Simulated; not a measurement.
# RuGeCu2S4, PBE: a self-consistent calculation at fixed positions

Program: an electronic-structure code (development build), plane waves with its own PAW datasets. The cell is a known structure type with other elements put in, then strained and with its atoms displaced. It was generated, and needn't be a real material.

## Input

Lengths are in Å, energies in eV and positions fractional. Keys for the starting density, mixing and convergence are left out.

```yaml
crystal:
  lattice:
    - [0.0083, 5.289279, -0.075171]
    - [5.240307, 0.0083, 0.016902]
    - [2.607743, 2.722441, -5.343713]
  atoms:
    - { symbol: Ru, position: [0.978201, 0.956245, 0.104475], spin: 2.0 }
    - { symbol: Ge, position: [0.49149, 0.525836, 0.004448] }
    - { symbol: Cu, position: [0.74868, 0.244121, 0.496518], spin: 1.0 }
    - { symbol: Cu, position: [0.288269, 0.774646, 0.491507], spin: 1.0 }
    - { symbol: S, position: [0.380673, 0.391353, 0.746846] }
    - { symbol: S, position: [0.600679, 0.194081, 0.214211] }
    - { symbol: S, position: [0.846621, 0.812403, 0.778227] }
    - { symbol: S, position: [0.240988, 0.596442, 0.243753] }
kpoints:
  mp_grid: { grid: [4, 4, 4], shift: [0.0, 0.0, 0.0] }
magnetization:
  spin_polarized: true
scf:
  occupations: { method: fermi_dirac, width: 0.0134 }
hamiltonian:
  pseudopotentials: { kind: paw }
  xc: pbe
basis:
  ecutwfc: 420
```

## Result

- Free energy: -27027.1729 eV per cell, -3378.3966 eV per atom (its zero depends on the PAW datasets)
- Energy extrapolated to zero smearing: -27027.1715 eV per cell
- Valence electrons: 92
- k-points at the start of the run: 36
- Spin: collinear
- Total spin moment of the cell: about 2.0 μB

Electrons near each atom are the smooth valence density's integral over a sphere (radii in Å: Ru 1.40, Ge 1.40, Cu 1.40, S 1.32). The spheres may overlap, only waves up to 11 Å⁻¹ are summed, and the values aren't ionic charges. The spin moments are the program's own, from other spheres that don't overlap.

| Atom | Electrons | Spin moment, μB |
|---|---|---|
| Ru 1 | 14.82 | 1.24 |
| Ge 2 | 14.85 | 0.00 |
| Cu 3 | 18.41 | 0.06 |
| Cu 4 | 18.79 | 0.05 |
| S 5 | 5.38 | 0.04 |
| S 6 | 5.79 | 0.03 |
| S 7 | 5.66 | 0.04 |
| S 8 | 6.23 | 0.02 |

Long-wave Fourier components of the smooth valence density, as its integral over the cell times exp(-iG·r), in electrons:

| h k l | d, Å | Re | Im |
|---|---|---|---|
| 0 0 1 | 5.313 | -9.79 | -9.71 |
| 1 0 1 | 4.788 | 0.46 | -3.43 |
| 0 1 0 | 4.712 | 0.31 | 4.82 |
| 0 1 1 | 4.688 | -4.39 | -2.14 |
| 1 0 0 | 4.682 | -6.99 | 0.49 |
| 1 1 1 | 3.728 | -9.25 | -2.88 |
| 1 -1 0 | 3.716 | -8.05 | 2.88 |
| 1 -1 1 | 3.080 | 46.9 | 3.15 |
| 1 1 2 | 3.074 | 44.0 | -22.7 |
| 1 1 0 | 3.030 | 47.6 | 7.56 |
| 1 -1 -1 | 3.011 | 45.5 | -4.85 |
| 1 0 2 | 2.982 | -6.71 | -6.19 |
| 0 1 -1 | 2.943 | -5.03 | 8.89 |
| 0 1 2 | 2.926 | -1.98 | -5.66 |

This state isn't known to be the ground state.
